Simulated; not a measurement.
# Sc5Pd4Si6, r2SCAN: a self-consistent calculation at fixed positions

Program: an electronic-structure code (development build), plane waves with its own PAW datasets. The cell is strained, with displaced atoms. It was generated, and needn't be a real material.

## Input

Lengths are in Å, energies in eV and positions fractional. Keys for the starting density, mixing and convergence are left out.

```yaml
crystal:
  lattice:
    - [-2.060472, 4.811897, 6.693715]
    - [3.941561, -0.014481, -0.0438]
    - [2.026023, 4.739532, -6.652104]
  atoms:
    - { symbol: Sc, position: [0.983165, 0.951196, 0.982739] }
    - { symbol: Sc, position: [0.265474, 0.276506, 0.744286] }
    - { symbol: Sc, position: [0.733575, 0.709592, 0.260153] }
    - { symbol: Sc, position: [0.663161, 0.508475, 0.674148] }
    - { symbol: Sc, position: [0.342379, 0.408932, 0.326612] }
    - { symbol: Pd, position: [0.449613, 0.161686, 0.083907] }
    - { symbol: Pd, position: [0.921576, 0.157933, 0.56609] }
    - { symbol: Pd, position: [0.539053, 0.763465, 0.875712] }
    - { symbol: Pd, position: [0.094788, 0.857786, 0.410806] }
    - { symbol: Si, position: [0.716781, 0.392904, 0.003865] }
    - { symbol: Si, position: [0.971676, 0.337636, 0.268531] }
    - { symbol: Si, position: [0.286518, 0.640655, 0.978799] }
    - { symbol: Si, position: [0.021474, 0.622668, 0.715305] }
    - { symbol: Si, position: [0.392168, 0.83487, 0.582335] }
    - { symbol: Si, position: [0.580473, 0.122622, 0.387493] }
kpoints:
  mp_grid: { grid: [3, 5, 3], shift: [0.5, 0.0, 0.5] }
magnetization:
  spin_polarized: false
scf:
  occupations: { method: fermi_dirac }
  lower_state_search: "off"
hamiltonian:
  pseudopotentials: { kind: paw }
  xc: r2scan
basis:
  ecutwfc: 500
```

## Result

- Free energy: -42492.1454 eV per cell, -2832.8097 eV per atom (its zero depends on the PAW datasets)
- Energy extrapolated to zero smearing: -42492.0756 eV per cell
- Valence electrons: 151
- k-points at the start of the run: 23
- Spin: not polarised

Electrons near each atom are the smooth valence density's integral over a sphere (radii in Å: Sc 1.40, Pd 1.40, Si 1.40). The spheres may overlap, only waves up to 11 Å⁻¹ are summed, and the values aren't ionic charges.

| Atom | Electrons |
|---|---|
| Sc 1 | 9.34 |
| Sc 2 | 9.83 |
| Sc 3 | 9.68 |
| Sc 4 | 9.56 |
| Sc 5 | 9.69 |
| Pd 6 | 17.76 |
| Pd 7 | 17.62 |
| Pd 8 | 17.83 |
| Pd 9 | 17.66 |
| Si 10 | 3.88 |
| Si 11 | 3.73 |
| Si 12 | 3.74 |
| Si 13 | 3.73 |
| Si 14 | 3.80 |
| Si 15 | 3.70 |

Long-wave Fourier components of the smooth valence density, as its integral over the cell times exp(-iG·r), in electrons:

| h k l | d, Å | Re | Im |
|---|---|---|---|
| 1 0 0 | 7.790 | -6.67 | -1.73 |
| 0 0 1 | 7.726 | -3.37 | 2.11 |
| 1 0 -1 | 6.650 | -27.9 | 3.38 |
| 1 0 1 | 4.776 | -36.6 | -2.46 |
| 2 0 -1 | 4.034 | 7.58 | 0.98 |
| 1 0 -2 | 4.008 | 2.70 | -0.67 |
| 2 0 0 | 3.895 | 23.4 | 2.62 |
| 0 0 2 | 3.863 | 6.97 | 6.47 |
| 1 -1 -1 | 3.801 | 20.1 | -4.68 |
| 0 1 0 | 3.756 | 11.6 | -0.11 |
| 1 -1 0 | 3.652 | 26.2 | -4.75 |
| 0 1 1 | 3.634 | 3.43 | -0.21 |
| 2 0 -2 | 3.325 | 7.71 | 4.83 |
| 2 -1 -1 | 3.233 | 4.82 | -0.89 |

This state isn't known to be the ground state.
